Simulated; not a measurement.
# Mn4Nb2, HSE06: a self-consistent calculation at fixed positions

Program: an electronic-structure code (development build), plane waves with its own PAW datasets. The cell is a known structure type with other elements put in, at an estimated volume. It was generated, and needn't be a real material.

## Input

Lengths are in Å, energies in eV and positions fractional. Keys for the starting density, mixing and convergence are left out.

```yaml
crystal:
  lattice:
    - [0.0, 3.077622, 0.0]
    - [4.25706, -1.538811, 0.0]
    - [-0.770038, 1.538811, -6.173342]
  atoms:
    - { symbol: Mn, position: [0.2069, 0.2541, 0.9743], spin: -4.5 }
    - { symbol: Mn, position: [0.9271, 0.7459, 0.0257], spin: -4.5 }
    - { symbol: Nb, position: [0.8444, 0.3844, 0.6956], spin: 1.0 }
    - { symbol: Nb, position: [0.1556, 0.6156, 0.3044], spin: -1.0 }
    - { symbol: Mn, position: [0.5828, 0.7968, 0.6072], spin: -4.5 }
    - { symbol: Mn, position: [0.3932, 0.2032, 0.3928], spin: 4.5 }
kpoints:
  mp_grid: { grid: [6, 4, 3], shift: [0, 0, 0] }
magnetization:
  spin_polarized: true
scf:
  occupations: { method: fermi_dirac, width: 0.1052 }
hamiltonian:
  pseudopotentials: { kind: paw }
  xc: hse06
basis:
  ecutwfc: 420
```

## Result

- Free energy: -24692.9946 eV per cell, -4115.4991 eV per atom (its zero depends on the PAW datasets)
- Energy extrapolated to zero smearing: -24692.9466 eV per cell
- Valence electrons: 86
- k-points at the start of the run: 38
- Spin: collinear
- Total spin moment of the cell: about -10.6 μB

Electrons near each atom are the smooth valence density's integral over a sphere (radii in Å: Mn 1.40, Nb 1.40). The spheres may overlap, only waves up to 11 Å⁻¹ are summed, and the values aren't ionic charges. The spin moments are the program's own, from other spheres that don't overlap.

| Atom | Electrons | Spin moment, μB |
|---|---|---|
| Mn 1 | 14.98 | -3.23 |
| Mn 2 | 14.98 | -3.23 |
| Nb 3 | 12.20 | 0.85 |
| Nb 4 | 12.20 | 0.85 |
| Mn 5 | 15.04 | -3.22 |
| Mn 6 | 15.04 | -3.22 |

Long-wave Fourier components of the smooth valence density, as its integral over the cell times exp(-iG·r), in electrons:

| h k l | d, Å | Re | Im |
|---|---|---|---|
| 0 0 1 | 6.173 | -1.81 | 0.00 |
| 0 1 0 | 4.224 | -7.39 | 0.00 |
| 0 1 -1 | 3.707 | -2.04 | 0.00 |
| 0 1 1 | 3.301 | -1.90 | 0.00 |
| 0 0 2 | 3.087 | 13.9 | 0.00 |
| 1 0 0 | 2.842 | 2.24 | -6.49 |
| 1 -1 1 | 2.842 | 2.24 | -6.49 |
| 1 0 1 | 2.789 | 7.33 | -5.67 |
| 1 -1 0 | 2.789 | 7.34 | -5.67 |
| 0 1 -2 | 2.654 | -11.6 | 0.00 |
| 1 0 -1 | 2.415 | 32.0 | -2.30 |
| 1 -1 2 | 2.415 | 32.0 | -2.30 |
| 0 1 2 | 2.357 | 24.1 | 0.00 |
| 1 0 2 | 2.320 | 20.3 | -5.51 |

This state isn't known to be the ground state.
